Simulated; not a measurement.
# O6Co7N, PBE +U: a self-consistent calculation at fixed positions

Program: an electronic-structure code (development build), plane waves with its own PAW datasets. The cell is a known structure type with other elements put in, at an estimated volume. It was generated, and needn't be a real material.

## Input

Lengths are in Å, energies in eV and positions fractional. Keys for the starting density, mixing and convergence are left out.

```yaml
crystal:
  lattice:
    - [0.0, 4.33186816, 4.33186816]
    - [4.33186816, 0.0, 4.33186816]
    - [4.33186816, 4.33186816, 0.0]
  atoms:
    - { symbol: O, position: [0.25, 0.25, 0.25] }
    - { symbol: Co, position: [0.5, 0.0, 0.0], spin: 3.0 }
    - { symbol: Co, position: [0.5, 0.0, 0.5], spin: 3.0 }
    - { symbol: Co, position: [0.0, 0.5, 0.5], spin: 3.0 }
    - { symbol: Co, position: [0.0, 0.5, 0.0], spin: 3.0 }
    - { symbol: Co, position: [0.5, 0.5, 0.0], spin: 3.0 }
    - { symbol: Co, position: [0.0, 0.0, 0.5], spin: 3.0 }
    - { symbol: O, position: [0.75, 0.75, 0.75] }
    - { symbol: Co, position: [0.5, 0.5, 0.5], spin: 3.0 }
    - { symbol: O, position: [0.125, 0.125, 0.125] }
    - { symbol: O, position: [0.625, 0.125, 0.125] }
    - { symbol: O, position: [0.125, 0.125, 0.625] }
    - { symbol: O, position: [0.125, 0.625, 0.125] }
    - { symbol: "N", position: [0.0, 0.0, 0.0] }
kpoints:
  mp_grid: { grid: [4, 4, 4], shift: [0.0, 0.0, 0.0] }
magnetization:
  spin_polarized: true
scf:
  occupations: { method: gaussian, width: 0.0378 }
  lower_state_search: full
hamiltonian:
  pseudopotentials: { kind: paw }
  xc: pbe
  hubbard:
    projectors: all-electron-ortho-atomic
    sites: [{ species: Co, l: d, u_eff: 5.67 }]
basis:
  ecutwfc: 420
```

## Result

- Free energy: -39634.2934 eV per cell, -2831.0210 eV per atom (its zero depends on the PAW datasets)
- Energy extrapolated to zero smearing: -39634.2926 eV per cell
- Valence electrons: 160
- k-points at the start of the run: 36 (the crystal's symmetry wasn't imposed)
- Spin: collinear
- Total spin moment of the cell: about 2.1 μB

Electrons near each atom are the smooth valence density's integral over a sphere (radii in Å: O 0.95, Co 1.39, N 1.02). The spheres may overlap, only waves up to 11 Å⁻¹ are summed, and the values aren't ionic charges. The spin moments are the program's own, from other spheres that don't overlap.

| Atom | Electrons | Spin moment, μB |
|---|---|---|
| O 1 | 5.79 | 0.00 |
| Co 2 | 16.76 | 2.31 |
| Co 3 | 16.76 | 2.31 |
| Co 4 | 16.76 | -2.30 |
| Co 5 | 16.76 | -2.30 |
| Co 6 | 16.76 | 2.31 |
| Co 7 | 16.76 | -2.30 |
| O 8 | 5.69 | 0.00 |
| Co 9 | 16.07 | 2.01 |
| O 10 | 5.73 | 0.00 |
| O 11 | 5.74 | 0.01 |
| O 12 | 5.73 | 0.00 |
| O 13 | 5.73 | 0.00 |
| N 14 | 4.33 | -0.01 |

Long-wave Fourier components of the smooth valence density, as its integral over the cell times exp(-iG·r), in electrons:

| h k l | d, Å | Re | Im |
|---|---|---|---|
| 0 0 1 | 5.002 | -3.30 | -7.60 |
| 0 1 0 | 5.002 | -3.30 | -7.60 |
| 1 0 0 | 5.002 | -3.28 | -7.61 |
| 1 1 1 | 5.002 | -3.30 | 7.60 |
| 0 1 1 | 4.332 | -20.5 | 0.01 |
| 1 0 1 | 4.332 | -20.5 | -0.01 |
| 1 1 0 | 4.332 | -20.5 | -0.01 |
| 1 2 1 | 3.063 | -0.33 | 0.00 |
| 2 1 1 | 3.063 | -0.39 | -0.01 |
| 0 1 -1 | 3.063 | -0.33 | 0.00 |
| 1 0 -1 | 3.063 | -0.39 | -0.01 |
| 1 1 2 | 3.063 | -0.33 | 0.00 |
| 1 -1 0 | 3.063 | -0.39 | -0.01 |
| 0 1 2 | 2.612 | -14.4 | -5.72 |

This state isn't known to be the ground state.
